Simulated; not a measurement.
# Pt3Mg3Sm3, PBEsol: a self-consistent calculation at fixed positions

Program: an electronic-structure code (development build), plane waves with its own PAW datasets. The cell is a known structure type with other elements put in, at an estimated volume. It was generated, and needn't be a real material.

## Input

Lengths are in Å, energies in eV and positions fractional. Keys for the starting density, mixing and convergence are left out.

```yaml
crystal:
  lattice:
    - [7.4003, 0.0, 0.0]
    - [-3.70015, 6.408849, 0.0]
    - [0.0, 0.0, 4.067002]
  atoms:
    - { symbol: Pt, position: [0.3333, 0.6667, 0.5] }
    - { symbol: Pt, position: [0.6667, 0.3333, 0.5] }
    - { symbol: Mg, position: [0.2414, 0.0, 0.5] }
    - { symbol: Mg, position: [0.7586, 0.7586, 0.5] }
    - { symbol: Mg, position: [0.0, 0.2414, 0.5] }
    - { symbol: Pt, position: [0.0, 0.0, 0.0] }
    - { symbol: Sm, position: [0.58663, 0.0, 0.0] }
    - { symbol: Sm, position: [0.41337, 0.41337, 0.0] }
    - { symbol: Sm, position: [0.0, 0.58663, 0.0] }
kpoints:
  mp_grid: { grid: [3, 3, 5], shift: [0.0, 0.0, 0.5] }
magnetization:
  spin_polarized: false
scf:
  occupations: { method: fermi_dirac, width: 0.0392 }
  lower_state_search: "off"
hamiltonian:
  pseudopotentials: { kind: paw }
  xc: pbesol
basis:
  ecutwfc: 420
```

## Result

- Free energy: -67315.4480 eV per cell, -7479.4942 eV per atom (its zero depends on the PAW datasets)
- Energy extrapolated to zero smearing: -67315.1342 eV per cell
- Valence electrons: 132
- k-points at the start of the run: 12
- Spin: not polarised

Electrons near each atom are the smooth valence density's integral over a sphere (radii in Å: Pt 1.40, Mg 1.40, Sm 1.40). The spheres may overlap, only waves up to 11 Å⁻¹ are summed, and the values aren't ionic charges.

| Atom | Electrons |
|---|---|
| Pt 1 | 17.00 |
| Pt 2 | 17.00 |
| Mg 3 | 9.13 |
| Mg 4 | 9.13 |
| Mg 5 | 9.13 |
| Pt 6 | 17.08 |
| Sm 7 | 13.74 |
| Sm 8 | 13.74 |
| Sm 9 | 13.74 |

Long-wave Fourier components of the smooth valence density, as its integral over the cell times exp(-iG·r), in electrons:

| h k l | d, Å | Re | Im |
|---|---|---|---|
| 0 1 0 | 6.409 | 0.38 | 0.00 |
| 1 0 0 | 6.409 | 0.38 | 0.00 |
| 1 -1 0 | 6.409 | 0.36 | 0.00 |
| 0 0 1 | 4.067 | -4.55 | 0.00 |
| 1 1 0 | 3.700 | 18.7 | 5.22 |
| 1 -2 0 | 3.700 | 18.7 | 5.22 |
| 2 -1 0 | 3.700 | 18.7 | -5.22 |
| 0 1 1 | 3.434 | 9.13 | 0.00 |
| 0 1 -1 | 3.434 | 9.13 | 0.00 |
| 1 0 1 | 3.434 | 9.13 | 0.00 |
| 1 0 -1 | 3.434 | 9.13 | 0.00 |
| 1 -1 1 | 3.434 | 9.15 | 0.00 |
| 1 -1 -1 | 3.434 | 9.15 | 0.00 |
| 0 2 0 | 3.204 | 10.5 | 0.00 |

This state isn't known to be the ground state.
